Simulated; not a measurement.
# La4S8Cu4, PBEsol: a self-consistent calculation at fixed positions

Program: an electronic-structure code (development build), plane waves with its own PAW datasets. The cell is strained, with displaced atoms. It was generated, and needn't be a real material.

## Input

Lengths are in Å, energies in eV and positions fractional. Keys for the starting density, mixing and convergence are left out.

```yaml
crystal:
  lattice:
    - [6.724925, 0.011936, 0.009779]
    - [0.013184, 7.372713, -0.010574]
    - [-1.058675, -0.011798, 6.904315]
  atoms:
    - { symbol: La, position: [0.810495, 0.050709, 0.201657] }
    - { symbol: La, position: [0.191973, 0.556048, 0.30817] }
    - { symbol: La, position: [0.18963, 0.947281, 0.803473] }
    - { symbol: La, position: [0.808047, 0.444061, 0.69746] }
    - { symbol: S, position: [0.407829, 0.617423, 0.708869] }
    - { symbol: S, position: [0.588394, 0.118591, 0.782492] }
    - { symbol: S, position: [0.5907, 0.379931, 0.288388] }
    - { symbol: S, position: [0.411045, 0.887761, 0.218368] }
    - { symbol: Cu, position: [0.403335, 0.153016, 0.430324] }
    - { symbol: Cu, position: [0.590866, 0.64733, 0.054419] }
    - { symbol: Cu, position: [0.588417, 0.84795, 0.570805] }
    - { symbol: Cu, position: [0.405888, 0.353029, 0.930412] }
    - { symbol: S, position: [0.090197, 0.226699, 0.500416] }
    - { symbol: S, position: [0.913464, 0.735017, 0.998922] }
    - { symbol: S, position: [0.918587, 0.778214, 0.499598] }
    - { symbol: S, position: [0.084592, 0.258027, 0.994964] }
kpoints:
  mp_grid: { grid: [3, 3, 3], shift: [0.0, 0.5, 0.0] }
magnetization:
  spin_polarized: false
scf:
  occupations: { method: fermi_dirac }
  lower_state_search: "off"
hamiltonian:
  pseudopotentials: { kind: paw }
  xc: pbesol
basis:
  ecutwfc: 420
```

## Result

- Free energy: -58102.7463 eV per cell, -3631.4216 eV per atom (its zero depends on the PAW datasets)
- Energy extrapolated to zero smearing: -58102.7460 eV per cell
- Valence electrons: 168
- k-points at the start of the run: 14
- Spin: not polarised

Electrons near each atom are the smooth valence density's integral over a sphere (radii in Å: La 1.40, S 1.32, Cu 1.40). The spheres may overlap, only waves up to 11 Å⁻¹ are summed, and the values aren't ionic charges.

| Atom | Electrons |
|---|---|
| La 1 | 8.16 |
| La 2 | 8.14 |
| La 3 | 8.18 |
| La 4 | 8.14 |
| S 5 | 5.37 |
| S 6 | 5.35 |
| S 7 | 5.33 |
| S 8 | 5.34 |
| Cu 9 | 18.56 |
| Cu 10 | 18.46 |
| Cu 11 | 18.48 |
| Cu 12 | 18.47 |
| S 13 | 5.41 |
| S 14 | 5.39 |
| S 15 | 5.39 |
| S 16 | 5.39 |

Long-wave Fourier components of the smooth valence density, as its integral over the cell times exp(-iG·r), in electrons:

| h k l | d, Å | Re | Im |
|---|---|---|---|
| 0 1 0 | 7.373 | 0.30 | -0.20 |
| 0 0 1 | 6.906 | -0.24 | 1.88 |
| 1 0 0 | 6.649 | -46.8 | -1.32 |
| 1 0 -1 | 5.195 | 0.37 | 2.42 |
| 0 1 -1 | 5.047 | -25.6 | 1.71 |
| 0 1 1 | 5.033 | -28.0 | -0.61 |
| 1 1 0 | 4.945 | -22.6 | -0.50 |
| 1 -1 0 | 4.930 | 25.7 | -0.03 |
| 1 0 1 | 4.466 | -0.97 | -0.19 |
| 1 1 -1 | 4.256 | 20.6 | -0.61 |
| 1 -1 -1 | 4.238 | 24.2 | -0.84 |
| 1 1 1 | 3.820 | 33.3 | -0.43 |
| 1 -1 1 | 3.820 | 31.2 | 1.14 |
| 0 2 0 | 3.686 | -15.1 | 0.07 |

This state isn't known to be the ground state.
